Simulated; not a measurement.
# ReW2Cl6, a composed functional: a self-consistent calculation at fixed positions

Program: an electronic-structure code (development build), plane waves with its own PAW datasets. The cell is a known structure type with other elements put in, at an estimated volume. It was generated, and needn't be a real material.

## Input

Lengths are in Å, energies in eV and positions fractional. Keys for the starting density, mixing and convergence are left out.

```yaml
crystal:
  lattice:
    - [6.41837531, 0.0, 0.0]
    - [-3.20918765, 5.55848084, 0.0]
    - [-3.20918765, 1.85282695, 5.44555633]
  atoms:
    - { symbol: Re, position: [0.5, 0.5, 0.5001] }
    - { symbol: W, position: [0.7657, 0.2343, 0.297] }
    - { symbol: W, position: [0.2343, 0.7657, 0.703] }
    - { symbol: Cl, position: [0.37217, 0.26833, 0.25641] }
    - { symbol: Cl, position: [0.73167, 0.84743, 0.25641] }
    - { symbol: Cl, position: [0.15257, 0.62783, 0.25641] }
    - { symbol: Cl, position: [0.62783, 0.73167, 0.74359] }
    - { symbol: Cl, position: [0.26833, 0.15257, 0.74359] }
    - { symbol: Cl, position: [0.84743, 0.37217, 0.74359] }
kpoints:
  mp_grid: { grid: [4, 4, 4], shift: [0.0, 0.0, 0.0] }
magnetization:
  spin_polarized: false
scf:
  occupations: { method: fermi_dirac }
  lower_state_search: "off"
hamiltonian:
  pseudopotentials: { kind: paw }
  xc: { exchange: rpw86, correlation: lda }
basis:
  ecutwfc: 420
```

## Result

- Free energy: -38791.8154 eV per cell, -4310.2017 eV per atom (its zero depends on the PAW datasets)
- Energy extrapolated to zero smearing: -38791.5935 eV per cell
- Valence electrons: 85
- k-points at the start of the run: 36
- Spin: not polarised

Electrons near each atom are the smooth valence density's integral over a sphere (radii in Å: Re 1.40, W 1.40, Cl 1.28). The spheres may overlap, only waves up to 11 Å⁻¹ are summed, and the values aren't ionic charges.

| Atom | Electrons |
|---|---|
| Re 1 | 14.14 |
| W 2 | 12.05 |
| W 3 | 12.05 |
| Cl 4 | 6.38 |
| Cl 5 | 6.38 |
| Cl 6 | 6.38 |
| Cl 7 | 6.38 |
| Cl 8 | 6.38 |
| Cl 9 | 6.38 |

Long-wave Fourier components of the smooth valence density, as its integral over the cell times exp(-iG·r), in electrons:

| h k l | d, Å | Re | Im |
|---|---|---|---|
| 0 0 1 | 5.446 | -19.9 | 0.01 |
| 0 1 0 | 5.262 | -12.5 | 0.00 |
| 1 0 0 | 5.262 | -12.5 | 0.00 |
| 1 -1 -1 | 5.262 | -12.5 | -0.01 |
| 0 1 1 | 4.595 | -3.03 | -0.01 |
| 1 0 -1 | 4.595 | -3.03 | 0.01 |
| 1 -1 0 | 4.595 | -3.03 | 0.00 |
| 0 1 -1 | 3.291 | 19.6 | 0.01 |
| 1 0 1 | 3.291 | 19.6 | -0.01 |
| 1 -1 -2 | 3.291 | 19.6 | 0.01 |
| 1 1 0 | 3.209 | 14.6 | 0.00 |
| 1 -2 -1 | 3.209 | 14.6 | 0.01 |
| 2 -1 -1 | 3.209 | 14.6 | 0.01 |
| 0 1 2 | 2.817 | -0.27 | 0.01 |

This state isn't known to be the ground state.
